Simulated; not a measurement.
# HfSi3, PBE: a self-consistent calculation at fixed positions

Program: an electronic-structure code (development build), plane waves with its own PAW datasets. The cell is a known structure type with other elements put in, at an estimated volume. It was generated, and needn't be a real material.

## Input

Lengths are in Å, energies in eV and positions fractional. Keys for the starting density, mixing and convergence are left out.

```yaml
crystal:
  lattice:
    - [4.067496, 0.0, 0.0]
    - [0.0, 4.067496, 0.0]
    - [0.0, 0.0, 4.067496]
  atoms:
    - { symbol: Hf, position: [0.0, 0.0, 0.0] }
    - { symbol: Si, position: [0.0, 0.5, 0.5] }
    - { symbol: Si, position: [0.5, 0.0, 0.5] }
    - { symbol: Si, position: [0.5, 0.5, 0.0] }
kpoints:
  mp_grid: { grid: [5, 5, 5], shift: [0.5, 0.5, 0.5] }
magnetization:
  spin_polarized: false
scf:
  occupations: { method: fermi_dirac, width: 0.04 }
  lower_state_search: "off"
hamiltonian:
  pseudopotentials: { kind: paw }
  xc: pbe
basis:
  ecutwfc: 420
```

## Result

- Free energy: -17628.8582 eV per cell, -4407.2145 eV per atom (its zero depends on the PAW datasets)
- Energy extrapolated to zero smearing: -17628.8467 eV per cell
- Valence electrons: 38
- k-points at the start of the run: 10
- Spin: not polarised

Electrons near each atom are the smooth valence density's integral over a sphere (radii in Å: Hf 1.40, Si 1.40). The spheres may overlap, only waves up to 11 Å⁻¹ are summed, and the values aren't ionic charges.

| Atom | Electrons |
|---|---|
| Hf 1 | 24.01 |
| Si 2 | 3.29 |
| Si 3 | 3.29 |
| Si 4 | 3.29 |

Long-wave Fourier components of the smooth valence density, as its integral over the cell times exp(-iG·r), in electrons:

| h k l | d, Å | Re | Im |
|---|---|---|---|
| 0 0 1 | 4.067 | 18.4 | 0.00 |
| 0 1 0 | 4.067 | 18.4 | 0.00 |
| 1 0 0 | 4.067 | 18.4 | 0.00 |
| 0 1 1 | 2.876 | 15.9 | 0.00 |
| 0 1 -1 | 2.876 | 15.9 | 0.00 |
| 1 0 1 | 2.876 | 15.9 | 0.00 |
| 1 0 -1 | 2.876 | 15.9 | 0.00 |
| 1 1 0 | 2.876 | 15.9 | 0.00 |
| 1 -1 0 | 2.876 | 15.9 | 0.00 |
| 1 1 1 | 2.348 | 15.3 | 0.00 |
| 1 1 -1 | 2.348 | 15.3 | 0.00 |
| 1 -1 1 | 2.348 | 15.3 | 0.00 |
| 1 -1 -1 | 2.348 | 15.3 | 0.00 |
| 0 0 2 | 2.034 | 12.4 | 0.00 |

This state isn't known to be the ground state.
